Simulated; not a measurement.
# Ga4TbBi2I, a composed functional: a self-consistent calculation at fixed positions

Program: an electronic-structure code (development build), plane waves with its own PAW datasets. The cell is a known structure type with other elements put in, then strained and with its atoms displaced. It was generated, and needn't be a real material.

## Input

Lengths are in Å, energies in eV and positions fractional. Keys for the starting density, mixing and convergence are left out.

```yaml
crystal:
  lattice:
    - [4.255887, -0.033355, -0.00408]
    - [-0.033355, 4.356322, 0.022182]
    - [-0.009981, 0.054261, 10.508684]
  atoms:
    - { symbol: Ga, position: [0.482994, 0.001684, 0.849233] }
    - { symbol: Ga, position: [0.039346, 0.502579, 0.841426] }
    - { symbol: Ga, position: [0.509892, 0.989949, 0.137032] }
    - { symbol: Ga, position: [0.029578, 0.464504, 0.163878] }
    - { symbol: Tb, position: [0.979185, 0.947528, 0.00307] }
    - { symbol: Bi, position: [0.441197, 0.536596, 0.728347] }
    - { symbol: Bi, position: [0.516052, 0.461967, 0.255929] }
    - { symbol: I, position: [0.039113, 0.962848, 0.491972] }
kpoints:
  mp_grid: { grid: [4, 4, 2], shift: [0.0, 0.0, 0.5] }
magnetization:
  spin_polarized: false
scf:
  occupations: { method: fermi_dirac, width: 0.0167 }
  lower_state_search: "off"
hamiltonian:
  pseudopotentials: { kind: paw }
  xc: { exchange: { rpw86: 0.22, rpbe: 0.78 }, correlation: pbe }
basis:
  ecutwfc: 420
```

## Result

- Free energy: -57514.3591 eV per cell, -7189.2949 eV per atom (its zero depends on the PAW datasets)
- Energy extrapolated to zero smearing: -57514.3506 eV per cell
- Valence electrons: 118
- k-points at the start of the run: 16
- Spin: not polarised

Electrons near each atom are the smooth valence density's integral over a sphere (radii in Å: Ga 1.40, Tb 1.40, Bi 1.40, I 1.40). The spheres may overlap, only waves up to 11 Å⁻¹ are summed, and the values aren't ionic charges.

| Atom | Electrons |
|---|---|
| Ga 1 | 12.39 |
| Ga 2 | 12.77 |
| Ga 3 | 12.52 |
| Ga 4 | 12.61 |
| Tb 5 | 17.39 |
| Bi 6 | 13.32 |
| Bi 7 | 13.26 |
| I 8 | 15.08 |

Long-wave Fourier components of the smooth valence density, as its integral over the cell times exp(-iG·r), in electrons:

| h k l | d, Å | Re | Im |
|---|---|---|---|
| 0 0 1 | 10.508 | 28.1 | -0.83 |
| 0 0 2 | 5.254 | -8.33 | -1.59 |
| 0 1 0 | 4.356 | 6.06 | 6.05 |
| 1 0 0 | 4.255 | 6.21 | -8.99 |
| 0 1 1 | 4.038 | -1.15 | 0.42 |
| 0 1 -1 | 4.009 | 10.8 | 0.98 |
| 1 0 -1 | 3.947 | -4.94 | 3.68 |
| 1 0 1 | 3.942 | 7.72 | 1.68 |
| 0 0 3 | 3.503 | -31.0 | -3.14 |
| 0 1 2 | 3.370 | 42.7 | 9.06 |
| 0 1 -2 | 3.337 | 43.9 | 6.20 |
| 1 0 -2 | 3.310 | 34.0 | 0.43 |
| 1 0 2 | 3.304 | 37.2 | 5.82 |
| 1 -1 0 | 3.068 | -0.62 | 0.61 |

This state isn't known to be the ground state.
